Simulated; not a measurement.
# PtRhC2, HSE06: a self-consistent calculation at fixed positions

Program: an electronic-structure code (development build), plane waves with its own PAW datasets. The cell is a known structure type with other elements put in, then strained and with its atoms displaced. It was generated, and needn't be a real material.

## Input

Lengths are in Å, energies in eV and positions fractional. Keys for the starting density, mixing and convergence are left out.

```yaml
crystal:
  lattice:
    - [-3.274682, -0.005803, 0.027778]
    - [-0.02735, -2.09195, 2.796957]
    - [-0.019976, 2.099662, 2.80271]
  atoms:
    - { symbol: Pt, position: [0.513068, 0.591875, 0.632123], spin: 0.0 }
    - { symbol: Rh, position: [0.999689, 0.988442, 0.026574], spin: 1.0 }
    - { symbol: C, position: [0.500035, 0.153607, 0.455345], spin: 0.0 }
    - { symbol: C, position: [0.48897, 0.468523, 0.143227], spin: 0.0 }
kpoints:
  mp_grid: { grid: [6, 5, 5], shift: [0, 0, 0] }
magnetization:
  spin_polarized: true
scf:
  occupations: { method: fermi_dirac, width: 0.0292 }
hamiltonian:
  pseudopotentials: { kind: paw }
  xc: hse06
basis:
  ecutwfc: 420
```

## Result

- Free energy: -19424.7205 eV per cell, -4856.1801 eV per atom (its zero depends on the PAW datasets)
- Energy extrapolated to zero smearing: -19424.7195 eV per cell
- Valence electrons: 43
- k-points at the start of the run: 76
- Spin: collinear
- Total spin moment of the cell: about -0.1 μB

Electrons near each atom are the smooth valence density's integral over a sphere (radii in Å: Pt 1.40, Rh 1.40, C 1.06). The spheres may overlap, only waves up to 11 Å⁻¹ are summed, and the values aren't ionic charges. The spin moments are the program's own, from other spheres that don't overlap.

| Atom | Electrons | Spin moment, μB |
|---|---|---|
| Pt 1 | 18.75 | 0.00 |
| Rh 2 | 16.49 | -0.09 |
| C 3 | 4.88 | 0.00 |
| C 4 | 5.10 | 0.00 |

Long-wave Fourier components of the smooth valence density, as its integral over the cell times exp(-iG·r), in electrons:

| h k l | d, Å | Re | Im |
|---|---|---|---|
| 0 0 1 | 3.360 | 2.66 | 4.11 |
| 0 1 0 | 3.351 | 0.64 | 4.70 |
| 1 0 0 | 3.274 | -5.03 | 0.81 |
| 0 1 1 | 2.800 | 8.39 | -8.22 |
| 1 1 0 | 2.357 | 15.6 | -2.52 |
| 1 0 1 | 2.354 | 13.8 | -6.13 |
| 1 0 -1 | 2.337 | 14.8 | 5.07 |
| 1 -1 0 | 2.327 | 16.1 | 1.63 |
| 1 1 1 | 2.146 | 9.13 | 4.68 |
| 1 -1 -1 | 2.110 | 7.66 | -4.20 |
| 0 1 -1 | 2.096 | 12.7 | 3.55 |
| 1 1 -1 | 1.768 | 0.90 | 0.39 |
| 1 -1 1 | 1.762 | 1.21 | 0.45 |
| 0 1 2 | 1.707 | 8.54 | 2.89 |

This state isn't known to be the ground state.
